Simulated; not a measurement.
# Hf4V8, PBEsol: a self-consistent calculation at fixed positions

Program: an electronic-structure code (development build), plane waves with its own PAW datasets. The cell is strained, with displaced atoms. It was generated, and needn't be a real material.

## Input

Lengths are in Å, energies in eV and positions fractional. Keys for the starting density, mixing and convergence are left out.

```yaml
crystal:
  lattice:
    - [-3.667683, -0.019013, 3.706493]
    - [3.644664, -0.004414, 3.683474]
    - [0.014599, 7.278226, -0.023427]
  atoms:
    - { symbol: Hf, position: [0.038951, 0.038361, 0.003693] }
    - { symbol: Hf, position: [0.458685, 0.437704, 0.538761] }
    - { symbol: Hf, position: [0.006798, 0.504375, 0.240015] }
    - { symbol: Hf, position: [0.472238, 0.994643, 0.784557] }
    - { symbol: V, position: [0.99817, 0.230386, 0.599396] }
    - { symbol: V, position: [0.524519, 0.745024, 0.103872] }
    - { symbol: V, position: [0.229441, 0.502458, 0.84204] }
    - { symbol: V, position: [0.763125, 0.965183, 0.387096] }
    - { symbol: V, position: [0.207305, 0.9759, 0.362136] }
    - { symbol: V, position: [0.761822, 0.482292, 0.879083] }
    - { symbol: V, position: [0.996229, 0.764817, 0.633509] }
    - { symbol: V, position: [0.46937, 0.240039, 0.131461] }
kpoints:
  mp_grid: { grid: [4, 4, 3], shift: [0.0, 0.5, 0.0] }
magnetization:
  spin_polarized: false
scf:
  occupations: { method: fermi_dirac }
  lower_state_search: "off"
hamiltonian:
  pseudopotentials: { kind: paw }
  xc: pbesol
basis:
  ecutwfc: 420
```

## Result

- Free energy: -85471.9660 eV per cell, -7122.6638 eV per atom (its zero depends on the PAW datasets)
- Energy extrapolated to zero smearing: -85471.6392 eV per cell
- Valence electrons: 208
- k-points at the start of the run: 24
- Spin: not polarised

Electrons near each atom are the smooth valence density's integral over a sphere (radii in Å: Hf 1.40, V 1.40). The spheres may overlap, only waves up to 11 Å⁻¹ are summed, and the values aren't ionic charges.

| Atom | Electrons |
|---|---|
| Hf 1 | 24.20 |
| Hf 2 | 24.12 |
| Hf 3 | 24.06 |
| Hf 4 | 24.18 |
| V 5 | 12.64 |
| V 6 | 12.41 |
| V 7 | 12.67 |
| V 8 | 12.52 |
| V 9 | 12.60 |
| V 10 | 12.46 |
| V 11 | 12.61 |
| V 12 | 12.42 |

Long-wave Fourier components of the smooth valence density, as its integral over the cell times exp(-iG·r), in electrons:

| h k l | d, Å | Re | Im |
|---|---|---|---|
| 0 0 1 | 7.278 | 5.72 | 5.93 |
| 1 0 0 | 5.214 | 6.90 | -15.7 |
| 0 1 0 | 5.182 | 3.50 | -9.47 |
| 1 0 -1 | 4.253 | 1.79 | 19.6 |
| 0 1 -1 | 4.224 | 11.6 | -5.24 |
| 1 0 1 | 4.224 | 9.23 | -20.6 |
| 0 1 1 | 4.218 | 15.6 | 9.53 |
| 1 1 0 | 3.695 | -5.60 | 0.54 |
| 1 -1 0 | 3.656 | 6.10 | -5.48 |
| 0 0 2 | 3.639 | -0.02 | -4.41 |
| 1 1 -1 | 3.303 | -8.50 | -28.1 |
| 1 1 1 | 3.286 | -8.70 | -18.5 |
| 1 -1 -1 | 3.272 | -9.48 | -0.11 |
| 1 -1 1 | 3.262 | -7.36 | -1.54 |

This state isn't known to be the ground state.
